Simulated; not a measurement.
# Sr3F6, r2SCAN: a self-consistent calculation at fixed positions

Program: an electronic-structure code (development build), plane waves with its own PAW datasets. The cell is a slab in vacuum. It was generated, and needn't be a real material.

## Input

Lengths are in Å, energies in eV and positions fractional. Keys for the starting density, mixing and convergence are left out.

```yaml
crystal:
  lattice:
    - [3.89248, 0.0, 0.0]
    - [-1.938994, 3.396009, 0.0]
    - [0.0, 0.0, 18.305547]
  atoms:
    - { symbol: Sr, position: [0.74421, 0.354823, 0.173489] }
    - { symbol: Sr, position: [0.377417, 0.592435, 0.323089] }
    - { symbol: Sr, position: [0.024046, 0.900798, 0.48595] }
    - { symbol: F, position: [0.777083, 0.326956, 0.021764] }
    - { symbol: F, position: [0.308749, 0.545634, 0.195386] }
    - { symbol: F, position: [0.018424, 0.980546, 0.378701] }
    - { symbol: F, position: [0.062825, 0.971849, 0.115162] }
    - { symbol: F, position: [0.638982, 0.31284, 0.295572] }
    - { symbol: F, position: [0.363607, 0.601922, 0.463437] }
kpoints:
  mp_grid: { grid: [5, 5, 1], shift: [0.0, 0.0, 0.0] }
magnetization:
  spin_polarized: false
scf:
  occupations: { method: cold, width: 0.0263 }
  lower_state_search: "off"
hamiltonian:
  pseudopotentials: { kind: paw }
  xc: r2scan
basis:
  ecutwfc: 500
```

## Result

- Free energy: -15531.4646 eV per cell, -1725.7183 eV per atom (its zero depends on the PAW datasets)
- Energy extrapolated to zero smearing: -15531.4638 eV per cell
- Valence electrons: 72
- k-points at the start of the run: 13
- Spin: not polarised

Electrons near each atom are the smooth valence density's integral over a sphere (radii in Å: Sr 1.40, F 0.96). The spheres may overlap, only waves up to 11 Å⁻¹ are summed, and the values aren't ionic charges.

| Atom | Electrons |
|---|---|
| Sr 1 | 8.44 |
| Sr 2 | 8.55 |
| Sr 3 | 8.40 |
| F 4 | 6.42 |
| F 5 | 6.86 |
| F 6 | 6.86 |
| F 7 | 6.70 |
| F 8 | 6.90 |
| F 9 | 6.81 |

Long-wave Fourier components of the smooth valence density, as its integral over the cell times exp(-iG·r), in electrons:

| h k l | d, Å | Re | Im |
|---|---|---|---|
| 0 0 1 | 18.305 | -8.49 | -43.3 |
| 0 0 2 | 9.153 | 1.29 | 1.91 |
| 0 0 3 | 6.102 | -6.80 | -9.31 |
| 0 0 4 | 4.576 | 2.81 | 3.58 |
| 0 0 5 | 3.661 | -4.05 | 3.01 |
| 0 1 0 | 3.396 | -7.11 | -1.79 |
| 1 0 0 | 3.380 | 3.67 | -1.92 |
| 1 -1 0 | 3.374 | 4.19 | -1.76 |
| 0 1 1 | 3.339 | -6.09 | -4.81 |
| 0 1 -1 | 3.339 | 0.24 | -19.8 |
| 1 0 1 | 3.324 | -0.42 | 12.2 |
| 1 0 -1 | 3.324 | 3.11 | 8.52 |
| 1 -1 1 | 3.318 | -11.5 | -7.72 |
| 1 -1 -1 | 3.318 | -11.1 | -3.42 |

This state isn't known to be the ground state.
